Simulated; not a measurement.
# Ni6MnW8, a composed functional: a self-consistent calculation at fixed positions

Program: an electronic-structure code (development build), plane waves with its own PAW datasets. The cell is disordered. It was generated, and needn't be a real material.

## Input

Lengths are in Å, energies in eV and positions fractional. Keys for the starting density, mixing and convergence are left out.

```yaml
crystal:
  lattice:
    - [5.818857, 0.801125, -0.606887]
    - [-0.994499, 5.671583, -1.605307]
    - [-0.142074, -0.409824, 7.07291]
  atoms:
    - { symbol: Ni, position: [0.77985, 0.284351, 0.791221] }
    - { symbol: Ni, position: [0.635618, 0.778529, 0.721082] }
    - { symbol: Ni, position: [0.356574, 0.129603, 0.636463] }
    - { symbol: Ni, position: [0.097133, 0.728758, 0.253852] }
    - { symbol: Ni, position: [0.822278, 0.669365, 0.987341] }
    - { symbol: Ni, position: [0.102412, 0.414411, 0.724889] }
    - { symbol: Mn, position: [0.462443, 0.473423, 0.91507] }
    - { symbol: W, position: [0.747822, 0.093016, 0.044672] }
    - { symbol: W, position: [0.369412, 0.521859, 0.430837] }
    - { symbol: W, position: [0.890447, 0.582984, 0.476221] }
    - { symbol: W, position: [0.05399, 0.159774, 0.372059] }
    - { symbol: W, position: [0.687402, 0.973612, 0.464892] }
    - { symbol: W, position: [0.22653, 0.822297, 0.765769] }
    - { symbol: W, position: [0.374524, 0.966527, 0.157434] }
    - { symbol: W, position: [0.145989, 0.312249, 0.054746] }
kpoints:
  mp_grid: { grid: [3, 3, 3], shift: [0.5, 0.0, 0.5] }
magnetization:
  spin_polarized: false
scf:
  occupations: { method: fermi_dirac, width: 0.0131 }
  lower_state_search: "off"
hamiltonian:
  pseudopotentials: { kind: paw }
  xc:
    exchange: { pbe: { weight: 1.0, kappa: 1.248, mu: 0.1172 } }
    correlation: lyp
basis:
  ecutwfc: 420
```

## Result

- Free energy: -120420.8712 eV per cell, -8028.0581 eV per atom (its zero depends on the PAW datasets)
- Energy extrapolated to zero smearing: -120420.8657 eV per cell
- Valence electrons: 235
- k-points at the start of the run: 14
- Spin: not polarised

Electrons near each atom are the smooth valence density's integral over a sphere (radii in Å: Ni 1.38, Mn 1.40, W 1.40). The spheres may overlap, only waves up to 11 Å⁻¹ are summed, and the values aren't ionic charges.

| Atom | Electrons |
|---|---|
| Ni 1 | 18.18 |
| Ni 2 | 18.18 |
| Ni 3 | 18.06 |
| Ni 4 | 18.22 |
| Ni 5 | 17.89 |
| Ni 6 | 18.37 |
| Mn 7 | 14.70 |
| W 8 | 12.50 |
| W 9 | 12.40 |
| W 10 | 12.56 |
| W 11 | 12.87 |
| W 12 | 12.50 |
| W 13 | 12.50 |
| W 14 | 12.63 |
| W 15 | 12.59 |

Long-wave Fourier components of the smooth valence density, as its integral over the cell times exp(-iG·r), in electrons:

| h k l | d, Å | Re | Im |
|---|---|---|---|
| 0 0 1 | 6.649 | 3.58 | 30.0 |
| 1 0 0 | 5.847 | 10.9 | -3.52 |
| 0 1 0 | 5.656 | -9.17 | 3.49 |
| 0 1 -1 | 5.221 | -24.2 | 15.5 |
| 1 0 -1 | 4.731 | 15.7 | 33.8 |
| 1 -1 0 | 4.176 | -8.05 | 7.74 |
| 1 0 1 | 4.114 | -14.1 | -5.52 |
| 1 1 -1 | 4.019 | -6.11 | 14.1 |
| 1 1 0 | 3.963 | -31.6 | 1.83 |
| 1 -1 1 | 3.780 | -7.60 | -5.70 |
| 0 1 1 | 3.751 | 5.28 | -14.6 |
| 0 1 -2 | 3.383 | -3.51 | 21.3 |
| 1 -1 -1 | 3.334 | 13.8 | -5.45 |
| 0 0 2 | 3.324 | -14.1 | 0.87 |

This state isn't known to be the ground state.
